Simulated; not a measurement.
# K4Zr2, a composed functional: a self-consistent calculation at fixed positions

Program: an electronic-structure code (development build), plane waves with its own PAW datasets. The cell is a known structure type with other elements put in, at an estimated volume, with no exact symmetry. It was generated, and needn't be a real material.

## Input

Lengths are in Å, energies in eV and positions fractional. Keys for the starting density, mixing and convergence are left out.

```yaml
crystal:
  lattice:
    - [3.38547159, 5.87868969, -0.07459298]
    - [3.40577468, -5.89042303, 0.11361839]
    - [-0.04115354, 0.11470605, -7.10870707]
  atoms:
    - { symbol: K, position: [0.646933, 0.345749, 0.761225] }
    - { symbol: K, position: [0.347662, 0.662428, 0.249404] }
    - { symbol: Zr, position: [0.355843, 0.693413, 0.76238] }
    - { symbol: Zr, position: [0.672118, 0.3558, 0.243102] }
    - { symbol: K, position: [0.002633, 0.002074, 0.982257] }
    - { symbol: K, position: [0.989263, 0.017672, 0.489121] }
kpoints:
  mp_grid: { grid: [3, 3, 3], shift: [0.0, 0.0, 0.0] }
magnetization:
  spin_polarized: false
scf:
  occupations: { method: methfessel_paxton, width: 0.0268 }
  lower_state_search: "off"
hamiltonian:
  pseudopotentials: { kind: paw }
  xc: { exchange: { pbe: 0.29, rpbe: 0.71 }, correlation: pbe }
basis:
  ecutwfc: 420
```

## Result

- Free energy: -14531.9561 eV per cell, -2421.9927 eV per atom (its zero depends on the PAW datasets)
- Energy extrapolated to zero smearing: -14531.9563 eV per cell
- Valence electrons: 60
- k-points at the start of the run: 14
- Spin: not polarised

Electrons near each atom are the smooth valence density's integral over a sphere (radii in Å: K 1.40, Zr 1.40). The spheres may overlap, only waves up to 11 Å⁻¹ are summed, and the values aren't ionic charges.

| Atom | Electrons |
|---|---|
| K 1 | 7.86 |
| K 2 | 7.86 |
| Zr 3 | 9.74 |
| Zr 4 | 9.74 |
| K 5 | 7.83 |
| K 6 | 7.83 |

Long-wave Fourier components of the smooth valence density, as its integral over the cell times exp(-iG·r), in electrons:

| h k l | d, Å | Re | Im |
|---|---|---|---|
| 0 0 1 | 7.106 | 1.83 | 0.29 |
| 0 1 0 | 5.889 | -2.70 | 0.76 |
| 1 -1 0 | 5.882 | 0.40 | 0.46 |
| 1 0 0 | 5.873 | -4.53 | 1.16 |
| 1 -1 1 | 4.604 | -2.91 | -1.55 |
| 0 1 -1 | 4.593 | 2.62 | -1.66 |
| 1 0 1 | 4.541 | 2.34 | -1.49 |
| 1 0 -1 | 4.513 | -4.07 | 0.70 |
| 0 1 1 | 4.478 | -3.93 | 2.82 |
| 1 -1 -1 | 4.461 | 1.65 | -1.23 |
| 0 0 2 | 3.553 | -13.4 | 3.24 |
| 1 -2 0 | 3.401 | 34.5 | 5.27 |
| 1 1 0 | 3.395 | 34.9 | -3.67 |
| 2 -1 0 | 3.391 | 34.6 | 1.60 |

This state isn't known to be the ground state.
